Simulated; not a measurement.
# O3Cu2Sr, a composed functional +U: a self-consistent calculation at fixed positions

Program: an electronic-structure code (development build), plane waves with its own PAW datasets. The cell matches entry 4124613 of the Crystallography Open Database, at 1.036 times its volume per atom.

## Input

Lengths are in Å, energies in eV and positions fractional. Keys for the starting density, mixing and convergence are left out.

```yaml
crystal:
  lattice:
    - [1.98902322, 5.85019628, 0.0]
    - [1.98902322, -5.85019628, 0.0]
    - [0.0, 0.0, -3.53412993]
  atoms:
    - { symbol: O, position: [0.5, 0.5, 0.0] }
    - { symbol: Cu, position: [0.3342, 0.6658, 0.0] }
    - { symbol: Cu, position: [0.6658, 0.3342, 0.0] }
    - { symbol: O, position: [0.1699, 0.8301, 0.0] }
    - { symbol: O, position: [0.8301, 0.1699, 0.0] }
    - { symbol: Sr, position: [0.0, 0.0, 0.5] }
kpoints:
  mp_grid: { grid: [5, 5, 5], shift: [0.5, 0.5, 0.5] }
magnetization:
  spin_polarized: false
scf:
  occupations: { method: gaussian, width: 0.017 }
  lower_state_search: "off"
hamiltonian:
  pseudopotentials: { kind: paw }
  xc: { exchange: { b88: 0.76, rpbe: 0.24 }, correlation: lyp }
  hubbard:
    projectors: all-electron-ortho-atomic
    sites: [{ species: Cu, l: d, u_eff: 4.66 }]
basis:
  ecutwfc: 420
```

## Result

- Free energy: -18529.3930 eV per cell, -3088.2322 eV per atom (its zero depends on the PAW datasets)
- Energy extrapolated to zero smearing: -18529.3927 eV per cell
- Valence electrons: 66
- k-points at the start of the run: 27
- Spin: not polarised

Electrons near each atom are the smooth valence density's integral over a sphere (radii in Å: O 0.95, Cu 1.40, Sr 1.40). The spheres may overlap, only waves up to 11 Å⁻¹ are summed, and the values aren't ionic charges.

| Atom | Electrons |
|---|---|
| O 1 | 5.67 |
| Cu 2 | 19.06 |
| Cu 3 | 19.06 |
| O 4 | 5.63 |
| O 5 | 5.63 |
| Sr 6 | 8.10 |

Eigenvalues of the Hubbard occupation matrices (for one spin):

- Cu 2 3d: 0.79 0.97 1.00 1.00 1.00
- Cu 3 3d: 0.79 0.97 1.00 1.00 1.00

Long-wave Fourier components of the smooth valence density, as its integral over the cell times exp(-iG·r), in electrons:

| h k l | d, Å | Re | Im |
|---|---|---|---|
| 1 -1 0 | 5.850 | -9.72 | 0.00 |
| 0 1 0 | 3.766 | -10.2 | 0.00 |
| 1 0 0 | 3.766 | -10.2 | 0.00 |
| 0 0 1 | 3.534 | 40.1 | 0.00 |
| 1 -1 1 | 3.025 | -19.2 | 0.00 |
| 1 -1 -1 | 3.025 | -19.2 | 0.00 |
| 2 -2 0 | 2.925 | -9.64 | 0.00 |
| 1 -2 0 | 2.785 | 19.4 | 0.00 |
| 2 -1 0 | 2.785 | 19.4 | 0.00 |
| 0 1 1 | 2.577 | -17.6 | 0.00 |
| 0 1 -1 | 2.577 | -17.6 | 0.00 |
| 1 0 1 | 2.577 | -17.6 | 0.00 |
| 1 0 -1 | 2.577 | -17.6 | 0.00 |
| 2 -2 1 | 2.253 | -15.5 | 0.00 |

This state isn't known to be the ground state.
